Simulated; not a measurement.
# Tm2H6O6, r2SCAN: a self-consistent calculation at fixed positions

Program: an electronic-structure code (development build), plane waves with its own PAW datasets. The cell is a known structure type with other elements put in, then strained and with its atoms displaced. It was generated, and needn't be a real material.

## Input

Lengths are in Å, energies in eV and positions fractional. Keys for the starting density, mixing and convergence are left out.

```yaml
crystal:
  lattice:
    - [6.215664, 0.002625, 0.001804]
    - [-3.105558, 5.38832, 0.001122]
    - [0.001026, 0.00133, 3.538761]
  atoms:
    - { symbol: Tm, position: [0.326638, 0.675134, 0.255714] }
    - { symbol: Tm, position: [0.667153, 0.331613, 0.763362] }
    - { symbol: H, position: [0.288924, 0.154225, 0.259441] }
    - { symbol: H, position: [0.128914, 0.289001, 0.728626] }
    - { symbol: H, position: [0.854221, 0.138933, 0.235967] }
    - { symbol: H, position: [0.707797, 0.845142, 0.750634] }
    - { symbol: H, position: [0.865907, 0.724968, 0.260583] }
    - { symbol: H, position: [0.13926, 0.849309, 0.763235] }
    - { symbol: O, position: [0.394196, 0.311703, 0.253235] }
    - { symbol: O, position: [0.087902, 0.3863, 0.738104] }
    - { symbol: O, position: [0.688235, 0.083013, 0.247553] }
    - { symbol: O, position: [0.599167, 0.697545, 0.748943] }
    - { symbol: O, position: [0.921231, 0.612032, 0.253642] }
    - { symbol: O, position: [0.315165, 0.917247, 0.752581] }
kpoints:
  mp_grid: { grid: [4, 4, 5], shift: [0.5, 0.5, 0.0] }
magnetization:
  spin_polarized: false
scf:
  occupations: { method: fermi_dirac }
  lower_state_search: standard
hamiltonian:
  pseudopotentials: { kind: paw }
  xc: r2scan
basis:
  ecutwfc: 500
```

## Result

- Free energy: -29358.9024 eV per cell, -2097.0645 eV per atom (its zero depends on the PAW datasets)
- Energy extrapolated to zero smearing: -29358.5438 eV per cell
- Valence electrons: 88
- k-points at the start of the run: 40
- Spin: not polarised

Electrons near each atom are the smooth valence density's integral over a sphere (radii in Å: Tm 1.40, H 0.66, O 0.95). The spheres may overlap, only waves up to 11 Å⁻¹ are summed, and the values aren't ionic charges.

| Atom | Electrons |
|---|---|
| Tm 1 | 20.74 |
| Tm 2 | 20.70 |
| H 3 | 1.38 |
| H 4 | 1.77 |
| H 5 | 1.22 |
| H 6 | 1.53 |
| H 7 | 1.18 |
| H 8 | 1.09 |
| O 9 | 5.98 |
| O 10 | 6.09 |
| O 11 | 5.95 |
| O 12 | 6.03 |
| O 13 | 5.93 |
| O 14 | 5.91 |

Long-wave Fourier components of the smooth valence density, as its integral over the cell times exp(-iG·r), in electrons:

| h k l | d, Å | Re | Im |
|---|---|---|---|
| 0 1 0 | 5.390 | -20.0 | 0.48 |
| 1 0 0 | 5.387 | -21.1 | -0.77 |
| 1 -1 0 | 5.383 | -23.3 | -0.08 |
| 0 0 1 | 3.539 | 0.30 | -0.01 |
| 1 1 0 | 3.112 | 20.3 | 0.22 |
| 1 -2 0 | 3.110 | 20.1 | 2.26 |
| 2 -1 0 | 3.108 | 20.9 | 1.28 |
| 0 1 1 | 2.959 | 19.7 | -1.73 |
| 1 0 1 | 2.959 | -19.9 | 1.03 |
| 1 -1 1 | 2.957 | 16.8 | -0.75 |
| 0 1 -1 | 2.957 | -19.3 | -0.96 |
| 1 -1 -1 | 2.957 | -17.8 | -2.79 |
| 1 0 -1 | 2.956 | 18.4 | 2.63 |
| 0 2 0 | 2.695 | -18.7 | 1.18 |

This state isn't known to be the ground state.
